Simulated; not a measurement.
# Ba2Ti2O6, r2SCAN +U: a self-consistent calculation at fixed positions

Program: an electronic-structure code (development build), plane waves with its own PAW datasets. The cell matches entry 9015616 of the Crystallography Open Database, at 0.975 times its volume per atom.

## Input

Lengths are in Å, energies in eV and positions fractional. Keys for the starting density, mixing and convergence are left out.

```yaml
crystal:
  lattice:
    - [3.98020144, 0.01084661, 3.96929534]
    - [0.01087636, 3.96930526, 0.0]
    - [3.95844873, -0.01084661, -3.96929534]
  atoms:
    - { symbol: Ba, position: [0.0, 0.0, 0.0] }
    - { symbol: Ba, position: [0.5, 0.0, 0.5] }
    - { symbol: Ti, position: [0.4847, 0.4847, 0.0] }
    - { symbol: Ti, position: [0.9847, 0.4847, 0.5] }
    - { symbol: O, position: [0.26355, 0.5088, 0.24525] }
    - { symbol: O, position: [0.76355, 0.5088, 0.74525] }
    - { symbol: O, position: [0.26355, 0.5088, 0.75475] }
    - { symbol: O, position: [0.76355, 0.5088, 0.25475] }
    - { symbol: O, position: [0.0088, 0.0183, 0.5] }
    - { symbol: O, position: [0.5088, 0.0183, 0.0] }
kpoints:
  mp_grid: { grid: [3, 5, 3], shift: [0.5, 0.0, 0.5] }
magnetization:
  spin_polarized: true
scf:
  occupations: { method: fermi_dirac }
hamiltonian:
  pseudopotentials: { kind: paw }
  xc: r2scan
  hubbard:
    projectors: all-electron-ortho-atomic
    sites: [{ species: Ti, l: d, u: 2.77, j: 0.58 }]
basis:
  ecutwfc: 500
```

## Result

- Free energy: -20363.7569 eV per cell, -2036.3757 eV per atom (its zero depends on the PAW datasets)
- Energy extrapolated to zero smearing: -20363.7569 eV per cell
- Valence electrons: 80
- k-points at the start of the run: 16
- Spin: collinear, with every site's spin moment under 0.01 μB

Electrons near each atom are the smooth valence density's integral over a sphere (radii in Å: Ba 1.40, Ti 1.40, O 0.95). The spheres may overlap, only waves up to 11 Å⁻¹ are summed, and the values aren't ionic charges.

| Atom | Electrons |
|---|---|
| Ba 1 | 7.46 |
| Ba 2 | 7.46 |
| Ti 3 | 12.01 |
| Ti 4 | 12.01 |
| O 5 | 5.79 |
| O 6 | 5.79 |
| O 7 | 5.79 |
| O 8 | 5.79 |
| O 9 | 5.79 |
| O 10 | 5.79 |

Long-wave Fourier components of the smooth valence density, as its integral over the cell times exp(-iG·r), in electrons:

| h k l | d, Å | Re | Im |
|---|---|---|---|
| 1 0 1 | 3.969 | -17.0 | -1.73 |
| 1 0 -1 | 3.969 | -17.0 | -1.73 |
| 0 1 0 | 3.969 | -17.0 | -1.73 |
| 2 0 0 | 2.811 | 10.7 | 4.68 |
| 1 1 1 | 2.811 | 10.7 | 4.68 |
| 1 1 -1 | 2.811 | 10.7 | 4.68 |
| 0 0 2 | 2.803 | 10.8 | 0.00 |
| 1 -1 1 | 2.803 | 10.8 | 0.00 |
| 1 -1 -1 | 2.803 | 10.8 | 0.00 |
| 2 1 0 | 2.298 | 14.1 | -8.22 |
| 0 1 2 | 2.290 | 14.1 | -2.75 |
| 0 1 -2 | 2.290 | 14.1 | -2.75 |
| 2 -1 0 | 2.290 | 14.1 | -2.75 |
| 2 0 2 | 1.985 | 29.0 | -0.99 |

This state isn't known to be the ground state.
